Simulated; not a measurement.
# Bi2Ho6Mo, a composed functional: a self-consistent calculation at fixed positions

Program: an electronic-structure code (development build), plane waves with its own PAW datasets. The cell is a known structure type with other elements put in, then strained and with its atoms displaced. It was generated, and needn't be a real material.

## Input

Lengths are in Å, energies in eV and positions fractional. Keys for the starting density, mixing and convergence are left out.

```yaml
crystal:
  lattice:
    - [8.405928, -0.023537, -0.000446]
    - [-4.223347, 7.181136, 0.001449]
    - [-0.000228, 0.000725, 4.240376]
  atoms:
    - { symbol: Bi, position: [0.329702, 0.652085, 0.033344] }
    - { symbol: Bi, position: [0.684256, 0.325465, 0.966913] }
    - { symbol: Ho, position: [0.627778, 0.009436, 0.52051] }
    - { symbol: Ho, position: [0.401537, 0.394326, 0.514823] }
    - { symbol: Ho, position: [0.994348, 0.594897, 0.511982] }
    - { symbol: Mo, position: [0.971702, 0.99245, 0.48484] }
    - { symbol: Ho, position: [0.240054, 0.011106, 0.997289] }
    - { symbol: Ho, position: [0.750827, 0.750166, 0.004617] }
    - { symbol: Ho, position: [0.986313, 0.21897, 0.012601] }
kpoints:
  mp_grid: { grid: [3, 3, 4], shift: [0.5, 0.5, 0.0] }
magnetization:
  spin_polarized: false
scf:
  occupations: { method: fermi_dirac, width: 0.0667 }
hamiltonian:
  pseudopotentials: { kind: paw }
  xc: { exchange: r2scan, correlation: pbe }
basis:
  ecutwfc: 500
```

## Result

- Free energy: -97744.1986 eV per cell, -10860.4665 eV per atom (its zero depends on the PAW datasets)
- Energy extrapolated to zero smearing: -97743.5509 eV per cell
- Valence electrons: 170
- k-points at the start of the run: 19
- Spin: not polarised

Electrons near each atom are the smooth valence density's integral over a sphere (radii in Å: Bi 1.40, Ho 1.40, Mo 1.40). The spheres may overlap, only waves up to 11 Å⁻¹ are summed, and the values aren't ionic charges.

| Atom | Electrons |
|---|---|
| Bi 1 | 13.04 |
| Bi 2 | 13.12 |
| Ho 3 | 18.90 |
| Ho 4 | 18.84 |
| Ho 5 | 18.84 |
| Mo 6 | 12.71 |
| Ho 7 | 18.90 |
| Ho 8 | 18.99 |
| Ho 9 | 19.06 |

Long-wave Fourier components of the smooth valence density, as its integral over the cell times exp(-iG·r), in electrons:

| h k l | d, Å | Re | Im |
|---|---|---|---|
| 1 -1 0 | 7.269 | 11.7 | 4.11 |
| 1 0 0 | 7.234 | 11.4 | 7.81 |
| 0 1 0 | 7.169 | 9.97 | -3.51 |
| 0 0 1 | 4.240 | 10.9 | 2.36 |
| 2 -1 0 | 4.203 | -10.8 | -6.05 |
| 1 -2 0 | 4.165 | -0.62 | 5.83 |
| 1 1 0 | 4.145 | -0.44 | 7.66 |
| 1 -1 -1 | 3.663 | 3.52 | 2.08 |
| 1 -1 1 | 3.662 | 12.2 | -3.43 |
| 1 0 1 | 3.658 | 3.14 | -5.84 |
| 1 0 -1 | 3.658 | 9.69 | 0.70 |
| 0 1 1 | 3.650 | 11.7 | -0.90 |
| 0 1 -1 | 3.649 | 5.52 | 0.57 |
| 2 -2 0 | 3.635 | 7.71 | 1.37 |

This state isn't known to be the ground state.
